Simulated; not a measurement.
# Bi4Ga3I4, a composed functional: a self-consistent calculation at fixed positions

Program: an electronic-structure code (development build), plane waves with its own PAW datasets. The cell is a crystal's, with a point defect. It was generated, and needn't be a real material.

## Input

Lengths are in Å, energies in eV and positions fractional. Keys for the starting density, mixing and convergence are left out.

```yaml
crystal:
  lattice:
    - [8.449723, 0.017323, -0.091788]
    - [0.008662, 4.293941, -0.021038]
    - [4.120255, -0.039291, 9.743966]
  atoms:
    - { symbol: Bi, position: [0.438893, 0.493425, 0.126798] }
    - { symbol: Bi, position: [0.933528, 0.503228, 0.127261] }
    - { symbol: Bi, position: [0.315148, 0.975879, 0.865835] }
    - { symbol: Bi, position: [0.814763, 0.995647, 0.864431] }
    - { symbol: Ga, position: [0.506627, 0.008049, 0.002168] }
    - { symbol: Ga, position: [0.250216, 0.490268, 0.996745] }
    - { symbol: Ga, position: [0.755049, 0.50987, 0.000447] }
    - { symbol: I, position: [0.170314, 0.501941, 0.662711] }
    - { symbol: I, position: [0.665961, 0.511215, 0.672495] }
    - { symbol: I, position: [0.086684, 0.017732, 0.329115] }
    - { symbol: I, position: [0.584256, 0.001956, 0.332601] }
kpoints:
  mp_grid: { grid: [3, 4, 2], shift: [0.0, 0.5, 0.0] }
magnetization:
  spin_polarized: false
scf:
  occupations: { method: fermi_dirac }
  lower_state_search: "off"
hamiltonian:
  pseudopotentials: { kind: paw }
  xc: { exchange: r2scan, correlation: pbe }
basis:
  ecutwfc: 500
```

## Result

- Free energy: -91110.5063 eV per cell, -8282.7733 eV per atom (its zero depends on the PAW datasets)
- Energy extrapolated to zero smearing: -91110.4091 eV per cell
- Valence electrons: 167
- k-points at the start of the run: 12
- Spin: not polarised

Electrons near each atom are the smooth valence density's integral over a sphere (radii in Å: Bi 1.40, Ga 1.40, I 1.40). The spheres may overlap, only waves up to 11 Å⁻¹ are summed, and the values aren't ionic charges.

| Atom | Electrons |
|---|---|
| Bi 1 | 13.21 |
| Bi 2 | 12.88 |
| Bi 3 | 13.00 |
| Bi 4 | 13.01 |
| Ga 5 | 12.63 |
| Ga 6 | 12.56 |
| Ga 7 | 12.62 |
| I 8 | 15.01 |
| I 9 | 15.03 |
| I 10 | 15.02 |
| I 11 | 15.02 |

Long-wave Fourier components of the smooth valence density, as its integral over the cell times exp(-iG·r), in electrons:

| h k l | d, Å | Re | Im |
|---|---|---|---|
| 0 0 1 | 9.788 | 43.4 | 0.81 |
| 1 0 0 | 7.818 | -12.5 | 0.47 |
| 1 0 1 | 7.697 | -11.9 | 1.20 |
| 1 0 -1 | 5.219 | -11.1 | 1.55 |
| 1 0 2 | 5.111 | -10.6 | -0.59 |
| 0 0 2 | 4.894 | 1.44 | -0.26 |
| 0 1 0 | 4.294 | -10.8 | 0.61 |
| 2 0 1 | 4.224 | -10.7 | -1.42 |
| 0 1 -1 | 3.946 | -7.17 | 14.8 |
| 0 1 1 | 3.918 | -14.5 | -13.3 |
| 2 0 0 | 3.909 | -11.1 | -14.1 |
| 2 0 2 | 3.848 | -8.53 | 12.6 |
| 1 1 0 | 3.776 | -11.8 | -0.42 |
| 1 -1 0 | 3.752 | -8.61 | 1.10 |

This state isn't known to be the ground state.
